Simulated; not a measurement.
# Br6Rb2Cs2, r2SCAN: a self-consistent calculation at fixed positions

Program: an electronic-structure code (development build), plane waves with its own PAW datasets. The cell is a known structure type with other elements put in, at an estimated volume. It was generated, and needn't be a real material.

## Input

Lengths are in Å, energies in eV and positions fractional. Keys for the starting density, mixing and convergence are left out.

```yaml
crystal:
  lattice:
    - [4.062009, 7.035605, 0.0]
    - [-4.062009, 7.035605, 0.0]
    - [0.0, 0.0, 6.965586]
  atoms:
    - { symbol: Br, position: [0.1614, 0.6772, 0.2715] }
    - { symbol: Br, position: [0.3228, 0.8386, 0.7715] }
    - { symbol: Br, position: [0.1614, 0.1614, 0.2715] }
    - { symbol: Br, position: [0.8386, 0.3228, 0.7715] }
    - { symbol: Br, position: [0.6772, 0.1614, 0.2715] }
    - { symbol: Br, position: [0.8386, 0.8386, 0.7715] }
    - { symbol: Rb, position: [0.0, 0.0, 0.9954] }
    - { symbol: Rb, position: [0.0, 0.0, 0.4954] }
    - { symbol: Cs, position: [0.3333, 0.3334, 0.75] }
    - { symbol: Cs, position: [0.6666, 0.6667, 0.25] }
kpoints:
  mp_grid: { grid: [3, 3, 3], shift: [0.0, 0.0, 0.0] }
magnetization:
  spin_polarized: false
scf:
  occupations: { method: fermi_dirac }
  lower_state_search: "off"
hamiltonian:
  pseudopotentials: { kind: paw }
  xc: r2scan
basis:
  ecutwfc: 500
```

## Result

- Free energy: -34695.3001 eV per cell, -3469.5300 eV per atom (its zero depends on the PAW datasets)
- Energy extrapolated to zero smearing: -34695.0846 eV per cell
- Valence electrons: 78
- k-points at the start of the run: 10
- Spin: not polarised

Electrons near each atom are the smooth valence density's integral over a sphere (radii in Å: Br 1.40, Rb 1.40, Cs 1.40). The spheres may overlap, only waves up to 11 Å⁻¹ are summed, and the values aren't ionic charges.

| Atom | Electrons |
|---|---|
| Br 1 | 6.06 |
| Br 2 | 6.06 |
| Br 3 | 6.06 |
| Br 4 | 6.06 |
| Br 5 | 6.06 |
| Br 6 | 6.06 |
| Rb 7 | 7.69 |
| Rb 8 | 7.69 |
| Cs 9 | 6.66 |
| Cs 10 | 6.66 |

Long-wave Fourier components of the smooth valence density, as its integral over the cell times exp(-iG·r), in electrons:

| h k l | d, Å | Re | Im |
|---|---|---|---|
| 0 1 0 | 7.036 | 15.5 | 0.00 |
| 1 0 0 | 7.036 | 15.5 | 0.00 |
| 1 1 0 | 7.036 | 15.5 | 0.00 |
| 0 1 1 | 4.950 | 1.63 | 1.12 |
| 0 1 -1 | 4.950 | -1.63 | 1.12 |
| 1 0 1 | 4.950 | 1.63 | 1.12 |
| 1 0 -1 | 4.950 | -1.63 | 1.12 |
| 1 1 1 | 4.950 | -1.64 | -1.12 |
| 1 1 -1 | 4.950 | 1.64 | -1.12 |
| 1 -1 0 | 4.062 | 12.0 | 0.01 |
| 1 2 0 | 4.062 | 12.0 | 0.00 |
| 2 1 0 | 4.062 | 12.0 | 0.00 |
| 0 2 0 | 3.518 | -5.02 | 0.00 |
| 2 0 0 | 3.518 | -5.02 | 0.00 |

This state isn't known to be the ground state.
